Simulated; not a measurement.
# Sb2Na2Ti2O, PBE: a self-consistent calculation at fixed positions

Program: an electronic-structure code (development build), plane waves with its own PAW datasets. The cell is strained, with displaced atoms. It was generated, and needn't be a real material.

## Input

Lengths are in Å, energies in eV and positions fractional. Keys for the starting density, mixing and convergence are left out.

```yaml
crystal:
  lattice:
    - [0.006313, 4.265941, -0.004248]
    - [4.157474, 0.006313, 0.013492]
    - [2.054995, 2.144595, -8.26944]
  atoms:
    - { symbol: Sb, position: [0.080032, 0.079885, 0.780408] }
    - { symbol: Sb, position: [0.873871, 0.880758, 0.232694] }
    - { symbol: Na, position: [0.315935, 0.287355, 0.360175] }
    - { symbol: Na, position: [0.693548, 0.693185, 0.632898] }
    - { symbol: Ti, position: [0.463393, 0.994365, 0.006168] }
    - { symbol: Ti, position: [0.995379, 0.478507, 0.99585] }
    - { symbol: O, position: [0.502943, 0.522293, 0.992511] }
kpoints:
  mp_grid: { grid: [4, 5, 2], shift: [0.0, 0.5, 0.0] }
magnetization:
  spin_polarized: false
scf:
  occupations: { method: methfessel_paxton, width: 0.1387 }
  lower_state_search: "off"
hamiltonian:
  pseudopotentials: { kind: paw }
  xc: pbe
basis:
  ecutwfc: 420
```

## Result

- Free energy: -21513.2227 eV per cell, -3073.3175 eV per atom (its zero depends on the PAW datasets)
- Energy extrapolated to zero smearing: -21513.2220 eV per cell
- Valence electrons: 78
- k-points at the start of the run: 22
- Spin: not polarised

Electrons near each atom are the smooth valence density's integral over a sphere (radii in Å: Sb 1.40, Na 1.40, Ti 1.40, O 0.95). The spheres may overlap, only waves up to 11 Å⁻¹ are summed, and the values aren't ionic charges.

| Atom | Electrons |
|---|---|
| Sb 1 | 13.34 |
| Sb 2 | 13.31 |
| Na 3 | 8.27 |
| Na 4 | 8.26 |
| Ti 5 | 11.09 |
| Ti 6 | 11.03 |
| O 7 | 5.68 |

Long-wave Fourier components of the smooth valence density, as its integral over the cell times exp(-iG·r), in electrons:

| h k l | d, Å | Re | Im |
|---|---|---|---|
| 0 0 1 | 8.274 | 20.9 | -0.27 |
| 0 0 2 | 4.137 | -0.44 | 1.93 |
| 1 0 1 | 4.133 | 4.19 | 0.34 |
| 1 0 0 | 4.129 | 7.18 | 1.03 |
| 0 1 0 | 4.038 | 8.51 | 1.75 |
| 0 1 1 | 4.026 | 2.60 | -0.38 |
| 1 0 2 | 3.378 | -2.56 | -1.47 |
| 1 0 -1 | 3.371 | -0.46 | -4.21 |
| 0 1 -1 | 3.330 | -0.69 | -0.36 |
| 0 1 2 | 3.310 | -2.56 | -0.63 |
| 1 1 1 | 2.982 | 20.4 | 1.12 |
| 1 -1 0 | 2.973 | 21.0 | -0.91 |
| 1 1 0 | 2.808 | -14.5 | -2.65 |
| 1 -1 1 | 2.803 | -15.8 | 0.78 |

This state isn't known to be the ground state.
